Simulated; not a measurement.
# TlBr2, PBE: a self-consistent calculation at fixed positions

Program: an electronic-structure code (development build), plane waves with its own PAW datasets. The cell is a crystal's, with a point defect. It was generated, and needn't be a real material.

## Input

Lengths are in Å, energies in eV and positions fractional. Keys for the starting density, mixing and convergence are left out.

```yaml
crystal:
  lattice:
    - [4.187074, 0.110717, -0.010466]
    - [-1.997653, 3.468863, 0.127112]
    - [-0.080591, -2.125333, 6.71396]
  atoms:
    - { symbol: Tl, position: [0.020107, 0.02471, 0.00024] }
    - { symbol: Br, position: [0.213236, 0.488193, 0.761163] }
    - { symbol: Br, position: [0.751958, 0.513203, 0.237963] }
kpoints:
  mp_grid: { grid: [5, 5, 3], shift: [0.0, 0.0, 0.5] }
magnetization:
  spin_polarized: false
scf:
  occupations: { method: fermi_dirac }
  lower_state_search: "off"
hamiltonian:
  pseudopotentials: { kind: paw }
  xc: pbe
basis:
  ecutwfc: 420
```

## Result

- Free energy: -17011.6662 eV per cell, -5670.5554 eV per atom (its zero depends on the PAW datasets)
- Energy extrapolated to zero smearing: -17011.6161 eV per cell
- Valence electrons: 27
- k-points at the start of the run: 38
- Spin: not polarised

Electrons near each atom are the smooth valence density's integral over a sphere (radii in Å: Tl 1.40, Br 1.40). The spheres may overlap, only waves up to 11 Å⁻¹ are summed, and the values aren't ionic charges.

| Atom | Electrons |
|---|---|
| Tl 1 | 11.25 |
| Br 2 | 6.06 |
| Br 3 | 6.04 |

Long-wave Fourier components of the smooth valence density, as its integral over the cell times exp(-iG·r), in electrons:

| h k l | d, Å | Re | Im |
|---|---|---|---|
| 0 0 1 | 6.783 | 12.0 | -0.02 |
| 1 0 0 | 3.642 | 9.07 | -0.91 |
| 1 -1 0 | 3.485 | 7.60 | 0.20 |
| 1 0 -1 | 3.431 | 0.87 | -1.71 |
| 0 1 -1 | 3.425 | 6.61 | -1.17 |
| 0 1 0 | 3.394 | 0.70 | -1.17 |
| 0 0 2 | 3.392 | 0.93 | -0.06 |
| 1 -1 1 | 3.279 | 0.96 | -0.56 |
| 1 0 1 | 3.025 | 12.7 | -0.24 |
| 1 -1 -1 | 2.946 | 12.2 | 0.81 |
| 0 1 -2 | 2.804 | 11.2 | -1.00 |
| 0 1 1 | 2.754 | 6.17 | -0.98 |
| 1 0 -2 | 2.692 | 4.78 | -0.88 |
| 1 -1 2 | 2.607 | 5.36 | 0.08 |

This state isn't known to be the ground state.
